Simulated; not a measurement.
# Pt4Dy2, PBE: a self-consistent calculation at fixed positions

Program: an electronic-structure code (development build), plane waves with its own PAW datasets. The cell matches entry 2310275 of the Crystallography Open Database, at 0.995 times its volume per atom.

## Input

Lengths are in Å, energies in eV and positions fractional. Keys for the starting density, mixing and convergence are left out.

```yaml
crystal:
  lattice:
    - [0.0, 3.791668, 3.791668]
    - [3.791668, 0.0, 3.791668]
    - [3.791668, 3.791668, 0.0]
  atoms:
    - { symbol: Pt, position: [0.625, 0.625, 0.625] }
    - { symbol: Pt, position: [0.125, 0.625, 0.625] }
    - { symbol: Pt, position: [0.625, 0.625, 0.125] }
    - { symbol: Pt, position: [0.625, 0.125, 0.625] }
    - { symbol: Dy, position: [0.0, 0.0, 0.0] }
    - { symbol: Dy, position: [0.25, 0.25, 0.25] }
kpoints:
  mp_grid: { grid: [4, 4, 4], shift: [0.0, 0.0, 0.0] }
magnetization:
  spin_polarized: false
scf:
  occupations: { method: fermi_dirac }
  lower_state_search: "off"
hamiltonian:
  pseudopotentials: { kind: paw }
  xc: pbe
basis:
  ecutwfc: 420
```

## Result

- Free energy: -71302.1107 eV per cell, -11883.6851 eV per atom (its zero depends on the PAW datasets)
- Energy extrapolated to zero smearing: -71301.3122 eV per cell
- Valence electrons: 112
- k-points at the start of the run: 8
- Spin: not polarised

Electrons near each atom are the smooth valence density's integral over a sphere (radii in Å: Pt 1.40, Dy 1.40). The spheres may overlap, only waves up to 11 Å⁻¹ are summed, and the values aren't ionic charges.

| Atom | Electrons |
|---|---|
| Pt 1 | 17.19 |
| Pt 2 | 17.19 |
| Pt 3 | 17.19 |
| Pt 4 | 17.19 |
| Dy 5 | 17.98 |
| Dy 6 | 17.98 |

Long-wave Fourier components of the smooth valence density, as its integral over the cell times exp(-iG·r), in electrons:

| h k l | d, Å | Re | Im |
|---|---|---|---|
| 0 0 1 | 4.378 | -4.22 | 4.22 |
| 0 1 0 | 4.378 | -4.22 | 4.22 |
| 1 0 0 | 4.378 | -4.22 | 4.22 |
| 1 1 1 | 4.378 | -4.22 | -4.22 |
| 0 1 -1 | 2.681 | 23.1 | 0.00 |
| 1 0 -1 | 2.681 | 23.1 | 0.00 |
| 1 1 2 | 2.681 | 23.1 | 0.00 |
| 1 2 1 | 2.681 | 23.1 | 0.00 |
| 1 -1 0 | 2.681 | 23.1 | 0.00 |
| 2 1 1 | 2.681 | 23.1 | 0.00 |
| 0 1 2 | 2.287 | 21.3 | 21.3 |
| 0 2 1 | 2.287 | 21.3 | 21.3 |
| 1 0 2 | 2.287 | 21.3 | 21.3 |
| 1 2 2 | 2.287 | 21.3 | -21.3 |

This state isn't known to be the ground state.
